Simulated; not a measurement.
# Te4Au2I2, LDA: a self-consistent calculation at fixed positions

Program: an electronic-structure code (development build), plane waves with its own PAW datasets. The cell is a slab in vacuum. It was generated, and needn't be a real material.

## Input

Lengths are in Å, energies in eV and positions fractional. Keys for the starting density, mixing and convergence are left out.

```yaml
crystal:
  lattice:
    - [12.528605, 0.0, 0.0]
    - [-0.098784, -4.105872, 0.0]
    - [0.0, 0.0, 15.51478]
  atoms:
    - { symbol: Te, position: [0.069971, 0.504855, 0.297489] }
    - { symbol: Te, position: [0.383672, 0.448395, 0.272688] }
    - { symbol: Te, position: [0.902585, 0.446062, 0.186297] }
    - { symbol: Te, position: [0.560898, 0.418251, 0.165889] }
    - { symbol: Au, position: [0.994534, 0.972075, 0.077989] }
    - { symbol: Au, position: [0.494538, 0.000558, 0.067785] }
    - { symbol: I, position: [0.239613, 0.01709, 0.13601] }
    - { symbol: I, position: [0.764131, 0.017483, 0.009773] }
kpoints:
  mp_grid: { grid: [2, 5, 1], shift: [0.5, 0.0, 0.0] }
magnetization:
  spin_polarized: false
scf:
  occupations: { method: fermi_dirac }
  lower_state_search: "off"
hamiltonian:
  pseudopotentials: { kind: paw }
  xc: lda
basis:
  ecutwfc: 420
```

## Result

- Free energy: -67744.7974 eV per cell, -8468.0997 eV per atom (its zero depends on the PAW datasets)
- Energy extrapolated to zero smearing: -67744.6475 eV per cell
- Valence electrons: 136
- k-points at the start of the run: 5
- Spin: not polarised

Electrons near each atom are the smooth valence density's integral over a sphere (radii in Å: Te 1.40, Au 1.40, I 1.40). The spheres may overlap, only waves up to 11 Å⁻¹ are summed, and the values aren't ionic charges.

| Atom | Electrons |
|---|---|
| Te 1 | 13.94 |
| Te 2 | 13.92 |
| Te 3 | 13.94 |
| Te 4 | 14.09 |
| Au 5 | 17.61 |
| Au 6 | 17.78 |
| I 7 | 14.94 |
| I 8 | 14.98 |

Long-wave Fourier components of the smooth valence density, as its integral over the cell times exp(-iG·r), in electrons:

| h k l | d, Å | Re | Im |
|---|---|---|---|
| 0 0 1 | 15.515 | 68.0 | -88.2 |
| 1 0 0 | 12.525 | 3.38 | -2.22 |
| 1 0 1 | 9.746 | -17.4 | 11.8 |
| 1 0 -1 | 9.746 | 11.4 | 18.1 |
| 0 0 2 | 7.757 | -8.56 | -55.8 |
| 1 0 2 | 6.595 | 0.60 | 27.6 |
| 1 0 -2 | 6.595 | -5.82 | 17.9 |
| 2 0 0 | 6.263 | 29.2 | 9.52 |
| 2 0 1 | 5.807 | 16.3 | -20.5 |
| 2 0 -1 | 5.807 | 2.86 | 29.9 |
| 0 0 3 | 5.172 | -1.38 | -16.9 |
| 2 0 2 | 4.873 | -5.15 | -19.7 |
| 2 0 -2 | 4.873 | -11.2 | 11.6 |
| 1 0 3 | 4.780 | 8.25 | 6.80 |

This state isn't known to be the ground state.
